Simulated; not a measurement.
# Ni2O4H2, r2SCAN: a self-consistent calculation at fixed positions

Program: an electronic-structure code (development build), plane waves with its own PAW datasets. The cell is a known structure type with other elements put in, at an estimated volume. It was generated, and needn't be a real material.

## Input

Lengths are in Å, energies in eV and positions fractional. Keys for the starting density, mixing and convergence are left out.

```yaml
crystal:
  lattice:
    - [4.798661, 0.0, 0.0]
    - [0.0, 4.239574, 0.0]
    - [0.0, 0.0, 2.918905]
  atoms:
    - { symbol: Ni, position: [0.0, 0.262, 0.0], spin: 2.0 }
    - { symbol: Ni, position: [0.5, 0.738, 0.5], spin: 2.0 }
    - { symbol: O, position: [0.345, 0.509, 0.0] }
    - { symbol: O, position: [0.845, 0.491, 0.5] }
    - { symbol: O, position: [0.636, 0.015, 0.0] }
    - { symbol: O, position: [0.136, 0.985, 0.5] }
    - { symbol: H, position: [0.473, 0.215, 0.0] }
    - { symbol: H, position: [0.973, 0.785, 0.5] }
kpoints:
  mp_grid: { grid: [4, 4, 6], shift: [0.5, 0.0, 0.5] }
magnetization:
  spin_polarized: true
scf:
  occupations: { method: fermi_dirac }
hamiltonian:
  pseudopotentials: { kind: paw }
  xc: r2scan
basis:
  ecutwfc: 500
```

## Result

- Free energy: -13994.5169 eV per cell, -1749.3146 eV per atom (its zero depends on the PAW datasets)
- Energy extrapolated to zero smearing: -13994.4886 eV per cell
- Valence electrons: 62
- k-points at the start of the run: 18
- Spin: collinear
- Total spin moment of the cell: about 2.0 μB

Electrons near each atom are the smooth valence density's integral over a sphere (radii in Å: Ni 1.38, O 0.95, H 0.66). The spheres may overlap, only waves up to 11 Å⁻¹ are summed, and the values aren't ionic charges. The spin moments are the program's own, from other spheres that don't overlap.

| Atom | Electrons | Spin moment, μB |
|---|---|---|
| Ni 1 | 18.26 | 0.97 |
| Ni 2 | 18.26 | 0.97 |
| O 3 | 5.73 | -0.02 |
| O 4 | 5.73 | -0.02 |
| O 5 | 5.76 | 0.02 |
| O 6 | 5.76 | 0.02 |
| H 7 | 0.78 | 0.00 |
| H 8 | 0.78 | 0.00 |

Long-wave Fourier components of the smooth valence density, as the integral over the cell of the density times exp(-iG·r), in electrons:

| h k l | d, Å | Re | Im |
|---|---|---|---|
| 0 1 0 | 4.240 | -2.04 | 0.00 |
| 1 1 0 | 3.177 | 0.94 | -26.1 |
| 1 -1 0 | 3.177 | -0.94 | 26.1 |
| 1 0 1 | 2.494 | 14.1 | -0.73 |
| 1 0 -1 | 2.494 | 14.1 | -0.73 |
| 0 1 1 | 2.404 | 0.00 | -24.8 |
| 0 1 -1 | 2.404 | 0.00 | -24.8 |
| 2 0 0 | 2.399 | 20.8 | -0.23 |
| 1 1 1 | 2.150 | -2.43 | 10.4 |
| 1 1 -1 | 2.150 | -2.43 | 10.4 |
| 1 -1 1 | 2.150 | -2.43 | 10.4 |
| 1 -1 -1 | 2.150 | -2.43 | 10.4 |
| 0 2 0 | 2.120 | -9.36 | 0.00 |
| 2 1 0 | 2.088 | -0.04 | -12.2 |

This state isn't known to be the ground state.
